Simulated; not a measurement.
# Au6Sb2Sr2, a composed functional: a self-consistent calculation at fixed positions

Program: an electronic-structure code (development build), plane waves with its own PAW datasets. The cell is a known structure type with other elements put in, at an estimated volume. It was generated, and needn't be a real material.

## Input

Lengths are in Å, energies in eV and positions fractional. Keys for the starting density, mixing and convergence are left out.

```yaml
crystal:
  lattice:
    - [6.430245, 0.0, 0.0]
    - [0.0, 6.430245, 0.0]
    - [0.0, 0.0, 5.670222]
  atoms:
    - { symbol: Au, position: [0.0, 0.5, 0.5] }
    - { symbol: Au, position: [0.0, 0.0, 0.5] }
    - { symbol: Au, position: [0.5, 0.0, 0.5] }
    - { symbol: Au, position: [0.5, 0.5, 0.5] }
    - { symbol: Au, position: [0.25, 0.25, 0.81975] }
    - { symbol: Au, position: [0.75, 0.75, 0.18025] }
    - { symbol: Sb, position: [0.25, 0.25, 0.2656] }
    - { symbol: Sb, position: [0.75, 0.75, 0.7344] }
    - { symbol: Sr, position: [0.25, 0.75, 0.0] }
    - { symbol: Sr, position: [0.75, 0.25, 0.0] }
kpoints:
  mp_grid: { grid: [2, 2, 2], shift: [0, 0, 0] }
magnetization:
  spin_polarized: false
scf:
  occupations: { method: fermi_dirac }
hamiltonian:
  pseudopotentials: { kind: paw }
  xc:
    exchange: pbe
    correlation: pbe
    exx: { coeff: 0.358, omega: 0.261 }
basis:
  ecutwfc: 420
```

## Result

The hybrid ran on the mesh above. Its free energy and density were then corrected to a 3×3×3 mesh, by adding the change that a PBE run showed between the two meshes.

- Free energy: -99002.9139 eV per cell, -9900.2914 eV per atom (its zero depends on the PAW datasets)
- Valence electrons: 164
- k-points at the start of the run: 6
- Spin: not polarised

Electrons near each atom are the smooth valence density's integral over a sphere (radii in Å: Au 1.40, Sb 1.40, Sr 1.40). The spheres may overlap, only waves up to 11 Å⁻¹ are summed, and the values aren't ionic charges.

| Atom | Electrons |
|---|---|
| Au 1 | 17.94 |
| Au 2 | 17.94 |
| Au 3 | 17.94 |
| Au 4 | 17.94 |
| Au 5 | 17.99 |
| Au 6 | 17.99 |
| Sb 7 | 13.41 |
| Sb 8 | 13.41 |
| Sr 9 | 7.97 |
| Sr 10 | 7.97 |

Long-wave Fourier components of the smooth valence density, as its integral over the cell times exp(-iG·r), in electrons:

| h k l | d, Å | Re | Im |
|---|---|---|---|
| 0 0 1 | 5.670 | -39.1 | 0.00 |
| 1 1 0 | 4.547 | -40.3 | 0.00 |
| 1 -1 0 | 4.547 | 40.3 | 0.00 |
| 0 1 1 | 4.253 | 4.60 | 0.00 |
| 0 1 -1 | 4.253 | -4.60 | 0.00 |
| 1 0 1 | 4.253 | 4.60 | 0.00 |
| 1 0 -1 | 4.253 | -4.60 | 0.00 |
| 1 1 1 | 3.547 | 1.38 | 0.00 |
| 1 1 -1 | 3.547 | 1.38 | 0.00 |
| 1 -1 1 | 3.547 | -1.38 | 0.00 |
| 1 -1 -1 | 3.547 | -1.38 | 0.00 |
| 0 2 0 | 3.215 | -3.64 | 0.00 |
| 2 0 0 | 3.215 | -3.64 | 0.00 |
| 0 0 2 | 2.835 | 22.3 | 0.00 |

This state isn't known to be the ground state.
